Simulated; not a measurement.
# Ti5Yb, a composed functional: a self-consistent calculation at fixed positions

Program: an electronic-structure code (development build), plane waves with its own PAW datasets. The cell is a known structure type with other elements put in, at an estimated volume. It was generated, and needn't be a real material.

## Input

Lengths are in Å, energies in eV and positions fractional. Keys for the starting density, mixing and convergence are left out.

```yaml
crystal:
  lattice:
    - [2.62068791, 4.53916303, 0.0]
    - [-2.62068791, 4.53916303, 0.0]
    - [0.0, 0.0, 4.24332197]
  atoms:
    - { symbol: Ti, position: [0.3333, 0.3334, 0.0] }
    - { symbol: Ti, position: [0.6666, 0.6667, 0.0] }
    - { symbol: Ti, position: [0.5, 0.5, 0.5] }
    - { symbol: Ti, position: [0.5, 0.0, 0.5] }
    - { symbol: Ti, position: [0.0, 0.5, 0.5] }
    - { symbol: Yb, position: [0.0, 0.0, 0.0] }
kpoints:
  mp_grid: { grid: [4, 4, 4], shift: [0.0, 0.0, 0.0] }
magnetization:
  spin_polarized: false
scf:
  occupations: { method: fermi_dirac }
  lower_state_search: "off"
hamiltonian:
  pseudopotentials: { kind: paw }
  xc: { exchange: rpbe, correlation: lyp }
basis:
  ecutwfc: 420
```

## Result

- Free energy: -26316.4214 eV per cell, -4386.0702 eV per atom (its zero depends on the PAW datasets)
- Energy extrapolated to zero smearing: -26316.2073 eV per cell
- Valence electrons: 84
- k-points at the start of the run: 21
- Spin: not polarised

Electrons near each atom are the smooth valence density's integral over a sphere (radii in Å: Ti 1.40, Yb 1.40). The spheres may overlap, only waves up to 11 Å⁻¹ are summed, and the values aren't ionic charges.

| Atom | Electrons |
|---|---|
| Ti 1 | 11.35 |
| Ti 2 | 11.35 |
| Ti 3 | 11.38 |
| Ti 4 | 11.38 |
| Ti 5 | 11.38 |
| Yb 6 | 22.21 |

Long-wave Fourier components of the smooth valence density, as its integral over the cell times exp(-iG·r), in electrons:

| h k l | d, Å | Re | Im |
|---|---|---|---|
| 0 1 0 | 4.539 | 0.89 | 0.00 |
| 1 0 0 | 4.539 | 0.89 | 0.00 |
| 1 1 0 | 4.539 | 0.89 | 0.00 |
| 0 0 1 | 4.243 | 10.3 | 0.00 |
| 0 1 1 | 3.100 | 16.8 | 0.00 |
| 0 1 -1 | 3.100 | 16.8 | 0.00 |
| 1 0 1 | 3.100 | 16.8 | 0.00 |
| 1 0 -1 | 3.100 | 16.8 | 0.00 |
| 1 1 1 | 3.100 | 16.8 | 0.00 |
| 1 1 -1 | 3.100 | 16.8 | 0.00 |
| 1 -1 0 | 2.621 | 21.6 | 0.01 |
| 1 2 0 | 2.621 | 21.6 | 0.00 |
| 2 1 0 | 2.621 | 21.6 | 0.00 |
| 0 2 0 | 2.270 | 24.7 | 0.00 |

This state isn't known to be the ground state.
